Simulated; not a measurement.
# Th4Se8, PBE with spin-orbit coupling: a self-consistent calculation at fixed positions

Program: an electronic-structure code (development build), plane waves with its own PAW datasets. The cell is a known structure type with other elements put in, then strained and with its atoms displaced. It was generated, and needn't be a real material.

## Input

Lengths are in Å, energies in eV and positions fractional. Keys for the starting density, mixing and convergence are left out.

```yaml
crystal:
  lattice:
    - [7.593708, -0.052163, 0.078953]
    - [-0.030672, 4.430715, -0.064899]
    - [0.093598, -0.130846, 9.102317]
  atoms:
    - { symbol: Th, position: [0.25363, 0.310802, 0.095867] }
    - { symbol: Th, position: [0.262916, 0.768762, 0.601269] }
    - { symbol: Th, position: [0.734598, 0.29937, 0.390571] }
    - { symbol: Th, position: [0.775834, 0.80356, 0.866022] }
    - { symbol: Se, position: [0.837119, 0.255585, 0.066849] }
    - { symbol: Se, position: [0.635101, 0.736598, 0.579805] }
    - { symbol: Se, position: [0.352662, 0.234848, 0.431258] }
    - { symbol: Se, position: [0.123263, 0.716268, 0.923395] }
    - { symbol: Se, position: [0.955464, 0.308386, 0.667521] }
    - { symbol: Se, position: [0.540701, 0.753027, 0.178452] }
    - { symbol: Se, position: [0.475719, 0.271754, 0.827478] }
    - { symbol: Se, position: [0.044324, 0.732087, 0.335119] }
kpoints:
  mp_grid: { grid: [3, 4, 2], shift: [0.5, 0.0, 0.0] }
magnetization:
  noncollinear: true
  spin_orbit: true
scf:
  occupations: { method: fermi_dirac }
hamiltonian:
  pseudopotentials: { kind: paw_fr }
  xc: pbe
basis:
  ecutwfc: 420
```

## Result

- Free energy: -97000.5216 eV per cell, -8083.3768 eV per atom (its zero depends on the PAW datasets)
- Energy extrapolated to zero smearing: -97000.5201 eV per cell
- Valence electrons: 176
- k-points at the start of the run: 14
- Spin: spinor wavefunctions, with every site's spin moment under 0.01 μB

Electrons near each atom are the smooth valence density's integral over a sphere (radii in Å: Th 1.40, Se 1.40). The spheres may overlap, only waves up to 11 Å⁻¹ are summed, and the values aren't ionic charges.

| Atom | Electrons |
|---|---|
| Th 1 | 8.50 |
| Th 2 | 8.52 |
| Th 3 | 8.51 |
| Th 4 | 8.57 |
| Se 5 | 15.21 |
| Se 6 | 15.38 |
| Se 7 | 15.31 |
| Se 8 | 15.36 |
| Se 9 | 15.11 |
| Se 10 | 15.03 |
| Se 11 | 15.07 |
| Se 12 | 15.06 |

Long-wave Fourier components of the smooth valence density, as the integral over the cell of the density times exp(-iG·r), in electrons:

| h k l | d, Å | Re | Im |
|---|---|---|---|
| 0 0 1 | 9.098 | -2.22 | 3.08 |
| 1 0 0 | 7.592 | -1.28 | 3.01 |
| 1 0 1 | 5.888 | 4.84 | 4.84 |
| 1 0 -1 | 5.771 | 10.1 | 0.75 |
| 0 0 2 | 4.549 | 8.67 | 1.37 |
| 0 1 0 | 4.429 | -12.5 | 1.06 |
| 0 1 -1 | 4.028 | -7.27 | -0.15 |
| 0 1 1 | 3.938 | 6.86 | -4.53 |
| 1 0 2 | 3.938 | 20.9 | 0.53 |
| 1 0 -2 | 3.868 | -16.5 | -7.79 |
| 1 -1 0 | 3.848 | -7.88 | -2.63 |
| 1 1 0 | 3.804 | -3.90 | 4.21 |
| 2 0 0 | 3.796 | 11.4 | -2.13 |
| 1 -1 1 | 3.590 | -10.6 | 4.88 |

This state isn't known to be the ground state.
